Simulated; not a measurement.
# W2Se4, a composed functional: a self-consistent calculation at fixed positions

Program: an electronic-structure code (development build), plane waves with its own PAW datasets. The cell matches entry 9009146 of the Crystallography Open Database, at 1.031 times its volume per atom.

## Input

Lengths are in Å, energies in eV and positions fractional. Keys for the starting density, mixing and convergence are left out.

```yaml
crystal:
  lattice:
    - [3.32373135, 0.0, 0.0]
    - [-1.66186568, 2.87843217, 0.0]
    - [0.0, 0.0, 13.10297741]
  atoms:
    - { symbol: W, position: [0.33333, 0.66667, 0.25] }
    - { symbol: W, position: [0.66666, 0.33333, 0.75] }
    - { symbol: Se, position: [0.33333, 0.66667, 0.621] }
    - { symbol: Se, position: [0.66666, 0.33333, 0.121] }
    - { symbol: Se, position: [0.33333, 0.66667, 0.879] }
    - { symbol: Se, position: [0.66667, 0.33334, 0.379] }
kpoints:
  mp_grid: { grid: [6, 6, 2], shift: [0.0, 0.0, 0.5] }
magnetization:
  spin_polarized: false
scf:
  occupations: { method: methfessel_paxton, width: 0.1349 }
  lower_state_search: "off"
hamiltonian:
  pseudopotentials: { kind: paw }
  xc: { exchange: { rpbe: 0.2, pbe: 0.8 }, correlation: pbe }
basis:
  ecutwfc: 420
```

## Result

- Free energy: -42659.1210 eV per cell, -7109.8535 eV per atom (its zero depends on the PAW datasets)
- Energy extrapolated to zero smearing: -42659.1210 eV per cell
- Valence electrons: 92
- k-points at the start of the run: 7
- Spin: not polarised

Electrons near each atom are the smooth valence density's integral over a sphere (radii in Å: W 1.40, Se 1.40). The spheres may overlap, only waves up to 11 Å⁻¹ are summed, and the values aren't ionic charges.

| Atom | Electrons |
|---|---|
| W 1 | 12.52 |
| W 2 | 12.52 |
| Se 3 | 15.19 |
| Se 4 | 15.19 |
| Se 5 | 15.19 |
| Se 6 | 15.19 |

Long-wave Fourier components of the smooth valence density, as its integral over the cell times exp(-iG·r), in electrons:

| h k l | d, Å | Re | Im |
|---|---|---|---|
| 0 0 2 | 6.551 | -21.1 | 0.00 |
| 0 0 4 | 3.276 | -29.6 | 0.00 |
| 0 1 0 | 2.878 | -28.1 | 0.00 |
| 1 -1 0 | 2.878 | -28.1 | 0.00 |
| 1 0 0 | 2.878 | -28.1 | 0.00 |
| 0 1 1 | 2.811 | -13.1 | 0.00 |
| 0 1 -1 | 2.811 | 13.1 | 0.00 |
| 1 0 1 | 2.811 | 13.1 | 0.00 |
| 1 0 -1 | 2.811 | -13.1 | 0.00 |
| 1 -1 1 | 2.811 | -13.1 | 0.00 |
| 1 -1 -1 | 2.811 | 13.1 | 0.00 |
| 0 1 2 | 2.635 | 5.13 | 0.00 |
| 0 1 -2 | 2.635 | 5.13 | 0.00 |
| 1 -1 2 | 2.635 | 5.13 | 0.00 |

This state isn't known to be the ground state.
